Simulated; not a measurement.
# Tl5N5Sr3Cd6Sb6, PBE: a self-consistent calculation at fixed positions

Program: an electronic-structure code (development build), plane waves with its own PAW datasets. The cell is a stack of two films. It was generated, and needn't be a real material.

## Input

Lengths are in Å, energies in eV and positions fractional. Keys for the starting density, mixing and convergence are left out.

```yaml
crystal:
  lattice:
    - [4.177255, 0.01725, -0.022232]
    - [2.073687, -3.640109, 0.047135]
    - [-0.222295, -0.672539, 41.972247]
  atoms:
    - { symbol: Tl, position: [0.646908, 0.352906, 0.036907] }
    - { symbol: Tl, position: [0.987482, 0.682457, 0.092298] }
    - { symbol: Tl, position: [0.283685, 0.023823, 0.146157] }
    - { symbol: Tl, position: [0.650454, 0.337713, 0.198699] }
    - { symbol: Tl, position: [0.974914, 0.687667, 0.25291] }
    - { symbol: "N", position: [0.987685, 0.699009, 0.01552] }
    - { symbol: "N", position: [0.307758, 0.994867, 0.065972] }
    - { symbol: "N", position: [0.637287, 0.395411, 0.118244] }
    - { symbol: "N", position: [0.98771, 0.668603, 0.171114] }
    - { symbol: "N", position: [0.324859, 0.998409, 0.22695] }
    - { symbol: Sr, position: [0.102363, 0.895396, 0.39356] }
    - { symbol: Sr, position: [0.062661, 0.92134, 0.631176] }
    - { symbol: Sr, position: [0.0986, 0.894576, 0.877182] }
    - { symbol: Cd, position: [0.413287, 0.239557, 0.302497] }
    - { symbol: Cd, position: [0.461602, 0.230613, 0.544911] }
    - { symbol: Cd, position: [0.410494, 0.238133, 0.785305] }
    - { symbol: Cd, position: [0.731455, 0.564261, 0.480572] }
    - { symbol: Cd, position: [0.74318, 0.558911, 0.720837] }
    - { symbol: Cd, position: [0.744798, 0.595642, 0.962491] }
    - { symbol: Sb, position: [0.434224, 0.20137, 0.451382] }
    - { symbol: Sb, position: [0.464411, 0.209153, 0.69124] }
    - { symbol: Sb, position: [0.441496, 0.213775, 0.937104] }
    - { symbol: Sb, position: [0.747543, 0.573497, 0.330846] }
    - { symbol: Sb, position: [0.762459, 0.571132, 0.572921] }
    - { symbol: Sb, position: [0.72461, 0.563949, 0.813826] }
kpoints:
  mp_grid: { grid: [5, 5, 1], shift: [0.5, 0.0, 0.5] }
magnetization:
  spin_polarized: false
scf:
  occupations: { method: fermi_dirac }
  lower_state_search: "off"
hamiltonian:
  pseudopotentials: { kind: paw }
  xc: pbe
total_charge: -1
basis:
  ecutwfc: 420
```

## Result

- Free energy: -158182.1529 eV per cell, -6327.2861 eV per atom (its zero depends on the PAW datasets)
- Energy extrapolated to zero smearing: -158181.8767 eV per cell
- Valence electrons: 331
- k-points at the start of the run: 13
- Spin: not polarised

Electrons near each atom are the smooth valence density's integral over a sphere (radii in Å: Tl 1.40, N 1.02, Sr 1.40, Cd 1.40, Sb 1.40). The spheres may overlap, only waves up to 11 Å⁻¹ are summed, and the values aren't ionic charges.

| Atom | Electrons |
|---|---|
| Tl 1 | 11.10 |
| Tl 2 | 11.15 |
| Tl 3 | 11.17 |
| Tl 4 | 11.16 |
| Tl 5 | 11.25 |
| N 6 | 4.36 |
| N 7 | 4.38 |
| N 8 | 4.41 |
| N 9 | 4.41 |
| N 10 | 4.41 |
| Sr 11 | 8.01 |
| Sr 12 | 8.02 |
| Sr 13 | 8.00 |
| Cd 14 | 18.92 |
| Cd 15 | 18.85 |
| Cd 16 | 18.83 |
| Cd 17 | 18.82 |
| Cd 18 | 18.82 |
| Cd 19 | 18.90 |
| Sb 20 | 13.29 |
| Sb 21 | 13.26 |
| Sb 22 | 13.32 |
| Sb 23 | 13.26 |
| Sb 24 | 13.30 |
| Sb 25 | 13.26 |

Long-wave Fourier components of the smooth valence density, as its integral over the cell times exp(-iG·r), in electrons:

| h k l | d, Å | Re | Im |
|---|---|---|---|
| 0 0 1 | 41.954 | -1.92 | -2.23 |
| 0 0 2 | 20.977 | -2.79 | -5.41 |
| 0 0 3 | 13.985 | -6.49 | -2.13 |
| 0 0 4 | 10.489 | 42.5 | -8.47 |
| 0 0 5 | 8.391 | -20.1 | 29.6 |
| 0 0 6 | 6.992 | 3.48 | 26.6 |
| 0 0 7 | 5.994 | 5.44 | 3.84 |
| 0 0 8 | 5.244 | -65.1 | 22.7 |
| 0 0 9 | 4.662 | 4.28 | -22.5 |
| 0 0 10 | 4.195 | -1.23 | 3.73 |
| 0 0 11 | 3.814 | -8.16 | -0.37 |
| 0 1 0 | 3.647 | -48.5 | -27.1 |
| 0 1 1 | 3.644 | 10.5 | 4.26 |
| 1 0 0 | 3.637 | -51.9 | 40.8 |

This state isn't known to be the ground state.
